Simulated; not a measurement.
# TlIO4, revPBE with spin-orbit coupling: a self-consistent calculation at fixed positions

Program: an electronic-structure code (development build), plane waves with its own PAW datasets. The cell is a known structure type with other elements put in, at an estimated volume. It was generated, and needn't be a real material.

## Input

Lengths are in Å, energies in eV and positions fractional. Keys for the starting density, mixing and convergence are left out.

```yaml
crystal:
  lattice:
    - [0.0, 4.033227, 4.033227]
    - [4.033227, 0.0, 4.033227]
    - [4.033227, 4.033227, 0.0]
  atoms:
    - { symbol: Tl, position: [0.5, 0.5, 0.5] }
    - { symbol: I, position: [0.0, 0.0, 0.0] }
    - { symbol: O, position: [0.127, 0.127, 0.127] }
    - { symbol: O, position: [0.619, 0.127, 0.127] }
    - { symbol: O, position: [0.127, 0.127, 0.619] }
    - { symbol: O, position: [0.127, 0.619, 0.127] }
kpoints:
  mp_grid: { grid: [4, 4, 4], shift: [0.0, 0.0, 0.0] }
magnetization:
  noncollinear: true
  spin_orbit: true
scf:
  occupations: { method: fermi_dirac, width: 0.0314 }
hamiltonian:
  pseudopotentials: { kind: paw_fr }
  xc: revpbe
basis:
  ecutwfc: 420
```

## Result

- Free energy: -21279.2459 eV per cell, -3546.5410 eV per atom (its zero depends on the PAW datasets)
- Energy extrapolated to zero smearing: -21279.2459 eV per cell
- Valence electrons: 54
- k-points at the start of the run: 8
- Spin: spinor wavefunctions, with every site's spin moment under 0.01 μB

Electrons near each atom are the smooth valence density's integral over a sphere (radii in Å: Tl 1.40, I 1.40, O 0.95). The spheres may overlap, only waves up to 11 Å⁻¹ are summed, and the values aren't ionic charges.

| Atom | Electrons |
|---|---|
| Tl 1 | 11.08 |
| I 2 | 16.90 |
| O 3 | 5.69 |
| O 4 | 5.69 |
| O 5 | 5.69 |
| O 6 | 5.69 |

Long-wave Fourier components of the smooth valence density, as its integral over the cell times exp(-iG·r), in electrons:

| h k l | d, Å | Re | Im |
|---|---|---|---|
| 0 0 1 | 4.657 | 10.6 | -8.00 |
| 0 1 0 | 4.657 | 10.6 | -8.00 |
| 1 0 0 | 4.657 | 10.6 | -8.00 |
| 1 1 1 | 4.657 | 10.6 | 8.00 |
| 0 1 1 | 4.033 | 20.3 | 0.00 |
| 1 0 1 | 4.033 | 20.3 | 0.00 |
| 1 1 0 | 4.033 | 20.3 | 0.00 |
| 0 1 -1 | 2.852 | 15.8 | 0.00 |
| 1 0 -1 | 2.852 | 15.8 | 0.00 |
| 1 1 2 | 2.852 | 15.8 | 0.00 |
| 1 2 1 | 2.852 | 15.8 | 0.00 |
| 1 -1 0 | 2.852 | 15.8 | 0.00 |
| 2 1 1 | 2.852 | 15.8 | 0.00 |
| 0 1 2 | 2.432 | -2.64 | -5.38 |

This state isn't known to be the ground state.
